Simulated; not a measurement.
# Si2GeLi2, PBE: a self-consistent calculation at fixed positions

Program: an electronic-structure code (development build), plane waves with its own PAW datasets. The cell is a crystal's, with a point defect. It was generated, and needn't be a real material.

## Input

Lengths are in Å, energies in eV and positions fractional. Keys for the starting density, mixing and convergence are left out.

```yaml
crystal:
  lattice:
    - [4.24777, -0.054335, 0.023155]
    - [-2.170941, 3.667054, 0.030676]
    - [0.03762, 0.079269, 6.893429]
  atoms:
    - { symbol: Si, position: [0.374612, 0.602346, 0.071945] }
    - { symbol: Si, position: [0.70334, 0.398324, 0.578144] }
    - { symbol: Ge, position: [0.37584, 0.697557, 0.459338] }
    - { symbol: Li, position: [0.943558, 0.991019, 0.231595] }
    - { symbol: Li, position: [0.04151, 0.077471, 0.747118] }
kpoints:
  mp_grid: { grid: [5, 5, 3], shift: [0.5, 0.5, 0.0] }
magnetization:
  spin_polarized: false
scf:
  occupations: { method: fermi_dirac }
  lower_state_search: "off"
hamiltonian:
  pseudopotentials: { kind: paw }
  xc: pbe
basis:
  ecutwfc: 420
```

## Result

- Free energy: -5974.1881 eV per cell, -1194.8376 eV per atom (its zero depends on the PAW datasets)
- Energy extrapolated to zero smearing: -5974.1363 eV per cell
- Valence electrons: 28
- k-points at the start of the run: 38
- Spin: not polarised

Electrons near each atom are the smooth valence density's integral over a sphere (radii in Å: Si 1.40, Ge 1.40, Li 1.40). The spheres may overlap, only waves up to 11 Å⁻¹ are summed, and the values aren't ionic charges.

| Atom | Electrons |
|---|---|
| Si 1 | 2.86 |
| Si 2 | 3.15 |
| Ge 3 | 12.93 |
| Li 4 | 2.83 |
| Li 5 | 2.56 |

Long-wave Fourier components of the smooth valence density, as its integral over the cell times exp(-iG·r), in electrons:

| h k l | d, Å | Re | Im |
|---|---|---|---|
| 0 0 1 | 6.892 | -12.0 | -3.14 |
| 1 -1 0 | 3.710 | -1.11 | 10.8 |
| 0 1 0 | 3.638 | -2.25 | 9.16 |
| 1 0 0 | 3.627 | -5.36 | -6.76 |
| 0 0 2 | 3.446 | 6.85 | 2.16 |
| 1 -1 -1 | 3.269 | 1.34 | -7.34 |
| 1 -1 1 | 3.264 | 8.67 | -5.71 |
| 0 1 1 | 3.249 | 7.51 | -7.39 |
| 1 0 1 | 3.238 | 5.06 | 7.20 |
| 0 1 -1 | 3.187 | -0.70 | -8.39 |
| 1 0 -1 | 3.182 | 8.20 | 3.10 |
| 0 1 2 | 2.531 | -10.1 | 6.66 |
| 1 -1 -2 | 2.527 | -2.78 | 8.21 |
| 1 0 2 | 2.525 | -5.46 | -8.44 |

This state isn't known to be the ground state.
